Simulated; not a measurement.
# Ca4As2, HSE06: a self-consistent calculation at fixed positions

Program: an electronic-structure code (development build), plane waves with its own PAW datasets. The cell is strained, with displaced atoms. It was generated, and needn't be a real material.

## Input

Lengths are in Å, energies in eV and positions fractional. Keys for the starting density, mixing and convergence are left out.

```yaml
crystal:
  lattice:
    - [-0.010734, 4.677623, 0.047027]
    - [4.751254, -0.010734, -0.071675]
    - [2.490698, 2.254422, -8.009707]
  atoms:
    - { symbol: Ca, position: [0.446133, 0.981585, 0.066344] }
    - { symbol: Ca, position: [0.964561, 0.428901, 0.015332] }
    - { symbol: Ca, position: [0.290818, 0.324991, 0.336933] }
    - { symbol: Ca, position: [0.642288, 0.642572, 0.683863] }
    - { symbol: As, position: [0.147147, 0.179454, 0.681697] }
    - { symbol: As, position: [0.922042, 0.836311, 0.277335] }
kpoints:
  mp_grid: { grid: [2, 2, 1], shift: [0, 0, 0] }
magnetization:
  spin_polarized: false
scf:
  occupations: { method: gaussian, width: 0.2975 }
hamiltonian:
  pseudopotentials: { kind: paw }
  xc: hse06
basis:
  ecutwfc: 420
```

## Result

The hybrid ran on the mesh above. Its free energy and density were then corrected to a 4×4×3 mesh, by adding the change that a PBE run showed between the two meshes.

- Free energy: -16989.4196 eV per cell, -2831.5699 eV per atom (its zero depends on the PAW datasets)
- Valence electrons: 70
- k-points at the start of the run: 4
- Spin: not polarised

Electrons near each atom are the smooth valence density's integral over a sphere (radii in Å: Ca 1.40, As 1.40). The spheres may overlap, only waves up to 11 Å⁻¹ are summed, and the values aren't ionic charges.

| Atom | Electrons |
|---|---|
| Ca 1 | 8.55 |
| Ca 2 | 8.43 |
| Ca 3 | 8.43 |
| Ca 4 | 8.28 |
| As 5 | 13.96 |
| As 6 | 14.15 |

Long-wave Fourier components of the smooth valence density, as its integral over the cell times exp(-iG·r), in electrons:

| h k l | d, Å | Re | Im |
|---|---|---|---|
| 0 0 1 | 7.994 | 0.55 | -4.97 |
| 0 1 1 | 4.591 | 10.4 | -3.54 |
| 0 1 0 | 4.516 | 4.53 | -3.75 |
| 1 0 0 | 4.513 | 12.3 | -6.43 |
| 1 0 1 | 4.465 | 1.22 | -0.63 |
| 0 0 2 | 3.997 | -15.3 | -10.5 |
| 0 1 2 | 3.600 | -8.55 | -10.3 |
| 1 0 -1 | 3.550 | -4.45 | 7.52 |
| 0 1 -1 | 3.494 | -9.35 | 5.89 |
| 1 0 2 | 3.481 | -9.25 | 3.28 |
| 1 -1 0 | 3.339 | 20.3 | -2.06 |
| 1 1 1 | 3.326 | 22.0 | -3.53 |
| 1 -1 -1 | 3.121 | -15.0 | -4.12 |
| 1 1 2 | 3.078 | -22.6 | -1.41 |

This state isn't known to be the ground state.
